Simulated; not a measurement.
# Mn2Sb2Zn, a composed functional: a self-consistent calculation at fixed positions

Program: an electronic-structure code (development build), plane waves with its own PAW datasets. The cell is a known structure type with other elements put in, then strained and with its atoms displaced. It was generated, and needn't be a real material.

## Input

Lengths are in Å, energies in eV and positions fractional. Keys for the starting density, mixing and convergence are left out.

```yaml
crystal:
  lattice:
    - [4.360199, -0.008971, 0.004279]
    - [-2.187869, 3.800053, 0.002051]
    - [0.006861, 0.007758, 7.116052]
  atoms:
    - { symbol: Mn, position: [0.393613, 0.693142, 0.380102], spin: 3.15 }
    - { symbol: Mn, position: [0.623708, 0.36757, 0.598099], spin: 3.15 }
    - { symbol: Sb, position: [0.297136, 0.611136, 0.771717] }
    - { symbol: Sb, position: [0.675526, 0.288337, 0.240645] }
    - { symbol: Zn, position: [0.940461, 0.929149, 0.003278] }
  symmetry: { detect: false, time_reversal: true }
kpoints:
  mp_grid: { grid: [3, 3, 2], shift: [0, 0, 0] }
magnetization:
  spin_polarized: true
scf:
  occupations: { method: fermi_dirac }
hamiltonian:
  pseudopotentials: { kind: paw }
  xc:
    exchange: pbe
    correlation: pbe
    exx: { coeff: 0.402, omega: 0.33 }
basis:
  ecutwfc: 420
```

## Result

The hybrid ran on the mesh above. Its free energy and density were then corrected to a 5×5×3 mesh, by adding the change that a PBE run showed between the two meshes.

- Free energy: -24097.3494 eV per cell, -4819.4699 eV per atom (its zero depends on the PAW datasets)
- Valence electrons: 72
- k-points at the start of the run: 10
- Spin: collinear
- Total spin moment of the cell: about 0.0 μB

Electrons near each atom are the smooth valence density's integral over a sphere (radii in Å: Mn 1.40, Sb 1.40, Zn 1.40). The spheres may overlap, only waves up to 11 Å⁻¹ are summed, and the values aren't ionic charges. The spin moments are the program's own, from other spheres that don't overlap.

| Atom | Electrons | Spin moment, μB |
|---|---|---|
| Mn 1 | 14.09 | -4.29 |
| Mn 2 | 14.11 | 4.29 |
| Sb 3 | 13.28 | -0.04 |
| Sb 4 | 13.38 | 0.03 |
| Zn 5 | 10.86 | 0.00 |

Long-wave Fourier components of the smooth valence density, as its integral over the cell times exp(-iG·r), in electrons:

| h k l | d, Å | Re | Im |
|---|---|---|---|
| 0 0 1 | 7.116 | -7.65 | -1.78 |
| 0 1 0 | 3.796 | -14.0 | 2.85 |
| 1 -1 0 | 3.788 | -6.78 | 1.64 |
| 1 0 0 | 3.774 | -16.5 | 3.71 |
| 0 0 2 | 3.558 | -6.24 | 1.82 |
| 0 1 1 | 3.352 | 11.8 | -3.63 |
| 0 1 -1 | 3.346 | 19.6 | 10.2 |
| 1 -1 1 | 3.344 | 8.87 | 7.03 |
| 1 -1 -1 | 3.343 | 12.4 | -3.99 |
| 1 0 1 | 3.338 | 29.1 | 3.97 |
| 1 0 -1 | 3.330 | 11.3 | -1.58 |
| 0 1 2 | 2.599 | -5.12 | 5.32 |
| 1 -1 2 | 2.594 | -4.01 | -7.96 |
| 0 1 -2 | 2.593 | 29.5 | 3.19 |

This state isn't known to be the ground state.
